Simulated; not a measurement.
# C3AsPN2H10, r2SCAN: a self-consistent calculation at fixed positions

Program: an electronic-structure code (development build), plane waves with its own PAW datasets. The system is an isolated atom, molecule or cluster in a periodic box.

## Input

Lengths are in Å, energies in eV and positions fractional. Keys for the starting density, mixing and convergence are left out.

```yaml
crystal:
  lattice:
    - [15.764766, 0.0, 0.0]
    - [0.0, 15.552161, 0.0]
    - [0.0, 0.0, 15.801087]
  atoms:
    - { symbol: C, position: [0.596345339, 0.476865027, 0.426849066] }
    - { symbol: As, position: [0.477566694, 0.524243412, 0.396662911] }
    - { symbol: C, position: [0.416697215, 0.412954811, 0.403907805] }
    - { symbol: C, position: [0.581678835, 0.434840142, 0.518849767] }
    - { symbol: P, position: [0.578745212, 0.519469511, 0.600244008] }
    - { symbol: "N", position: [0.522355937, 0.598928724, 0.54458217] }
    - { symbol: "N", position: [0.45299834, 0.558902248, 0.508696751] }
    - { symbol: H, position: [0.607675439, 0.433658645, 0.379640918] }
    - { symbol: H, position: [0.637677662, 0.526395613, 0.420703889] }
    - { symbol: H, position: [0.454844675, 0.363787428, 0.362715341] }
    - { symbol: H, position: [0.402721755, 0.395947822, 0.464284694] }
    - { symbol: H, position: [0.358881372, 0.418108647, 0.358056432] }
    - { symbol: H, position: [0.529399645, 0.396036301, 0.511829152] }
    - { symbol: H, position: [0.641118628, 0.399177511, 0.527772477] }
    - { symbol: H, position: [0.517285538, 0.482891912, 0.641943568] }
    - { symbol: H, position: [0.556072139, 0.636212572, 0.502708279] }
    - { symbol: H, position: [0.426723945, 0.514292028, 0.533902019] }
kpoints:
  mp_grid: { grid: [1, 1, 1], shift: [0.0, 0.0, 0.0] }
magnetization:
  spin_polarized: false
scf:
  occupations: { method: fermi_dirac }
  lower_state_search: "off"
hamiltonian:
  pseudopotentials: { kind: paw }
  xc: r2scan
basis:
  ecutwfc: 500
```

## Result

- Free energy: -7305.3671 eV per cell, -429.7275 eV per atom (its zero depends on the PAW datasets)
- Energy extrapolated to zero smearing: -7305.3671 eV per cell
- Valence electrons: 52
- k-points at the start of the run: 1
- Spin: not polarised

Electrons near each atom are the smooth valence density's integral over a sphere (radii in Å: C 1.06, As 1.40, P 1.39, N 1.02, H 0.66). The spheres may overlap, only waves up to 11 Å⁻¹ are summed, and the values aren't ionic charges.

| Atom | Electrons |
|---|---|
| C 1 | 4.51 |
| As 2 | 14.53 |
| C 3 | 4.39 |
| C 4 | 4.54 |
| P 5 | 5.54 |
| N 6 | 5.51 |
| N 7 | 5.61 |
| H 8 | 0.97 |
| H 9 | 0.98 |
| H 10 | 0.78 |
| H 11 | 0.97 |
| H 12 | 0.79 |
| H 13 | 0.97 |
| H 14 | 0.87 |
| H 15 | 0.86 |
| H 16 | 0.93 |
| H 17 | 1.22 |

Long-wave Fourier components of the smooth valence density, as its integral over the cell times exp(-iG·r), in electrons:

| h k l | d, Å | Re | Im |
|---|---|---|---|
| 0 0 1 | 15.801 | -44.2 | -9.49 |
| 1 0 0 | 15.765 | -46.6 | 2.37 |
| 0 1 0 | 15.552 | -47.1 | 0.97 |
| 1 0 1 | 11.160 | 36.2 | 6.19 |
| 1 0 -1 | 11.160 | 43.0 | -11.0 |
| 0 1 1 | 11.084 | 37.7 | 7.68 |
| 0 1 -1 | 11.084 | 42.1 | -10.1 |
| 1 1 0 | 11.071 | 42.1 | -4.15 |
| 1 -1 0 | 11.071 | 42.3 | -0.55 |
| 1 1 1 | 9.067 | -31.3 | -3.36 |
| 1 1 -1 | 9.067 | -40.6 | 11.7 |
| 1 -1 1 | 9.067 | -34.4 | -8.25 |
| 1 -1 -1 | 9.067 | -36.7 | 9.04 |
| 0 0 2 | 7.901 | 25.3 | 14.0 |

This state isn't known to be the ground state.
